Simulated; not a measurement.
# CuS2, a composed functional: a self-consistent calculation at fixed positions

Program: an electronic-structure code (development build), plane waves with its own PAW datasets. The cell is a known structure type with other elements put in, at an estimated volume. It was generated, and needn't be a real material.

## Input

Lengths are in Å, energies in eV and positions fractional. Keys for the starting density, mixing and convergence are left out.

```yaml
crystal:
  lattice:
    - [1.68597119, 2.9201871, 0.0]
    - [-1.68597119, 2.9201871, 0.0]
    - [0.0, 0.0, 5.44997683]
  atoms:
    - { symbol: Cu, position: [0.0, 0.0, 0.0], spin: 0.7 }
    - { symbol: S, position: [0.66667, 0.66666, 0.75], spin: 0.0 }
    - { symbol: S, position: [0.33333, 0.33334, 0.25], spin: 0.0 }
  symmetry: { detect: false, time_reversal: true }
kpoints:
  mp_grid: { grid: [4, 4, 2], shift: [0, 0, 0] }
magnetization:
  spin_polarized: true
scf:
  occupations: { method: fermi_dirac }
hamiltonian:
  pseudopotentials: { kind: paw }
  xc:
    exchange: pbe
    correlation: pbe
    exx: [{ coeff: 0.191, omega: 0.676 }, { coeff: 0.124 }]
basis:
  ecutwfc: 420
```

## Result

The hybrid ran on the mesh above. Its free energy and density were then corrected to a 6×6×4 mesh, by adding the change that a PBE run showed between the two meshes.

- Free energy: -8428.1314 eV per cell, -2809.3771 eV per atom (its zero depends on the PAW datasets)
- Valence electrons: 31
- k-points at the start of the run: 20
- Spin: collinear
- Total spin moment of the cell: about 0.2 μB

Electrons near each atom are the smooth valence density's integral over a sphere (radii in Å: Cu 1.40, S 1.32). The spheres may overlap, only waves up to 11 Å⁻¹ are summed, and the values aren't ionic charges. The spin moments are the program's own, from other spheres that don't overlap.

| Atom | Electrons | Spin moment, μB |
|---|---|---|
| Cu 1 | 18.77 | 0.06 |
| S 2 | 5.11 | 0.06 |
| S 3 | 5.11 | 0.06 |

Long-wave Fourier components of the smooth valence density, as the integral over the cell of the density times exp(-iG·r), in electrons:

| h k l | d, Å | Re | Im |
|---|---|---|---|
| 0 0 1 | 5.450 | 17.3 | 0.00 |
| 0 1 0 | 2.920 | 11.9 | 0.00 |
| 1 0 0 | 2.920 | 11.9 | 0.00 |
| 1 1 0 | 2.920 | 11.9 | 0.00 |
| 0 0 2 | 2.725 | 9.63 | 0.00 |
| 0 1 1 | 2.574 | 10.2 | 0.00 |
| 0 1 -1 | 2.574 | 16.6 | 0.00 |
| 1 0 1 | 2.574 | 10.2 | 0.00 |
| 1 0 -1 | 2.574 | 16.6 | 0.00 |
| 1 1 1 | 2.574 | 16.6 | 0.00 |
| 1 1 -1 | 2.574 | 10.2 | 0.00 |
| 0 1 2 | 1.992 | 12.0 | 0.00 |
| 0 1 -2 | 1.992 | 12.1 | 0.00 |
| 1 0 2 | 1.992 | 12.0 | 0.00 |

This state isn't known to be the ground state. The atoms' spin moments are those before the correction to the finer mesh.
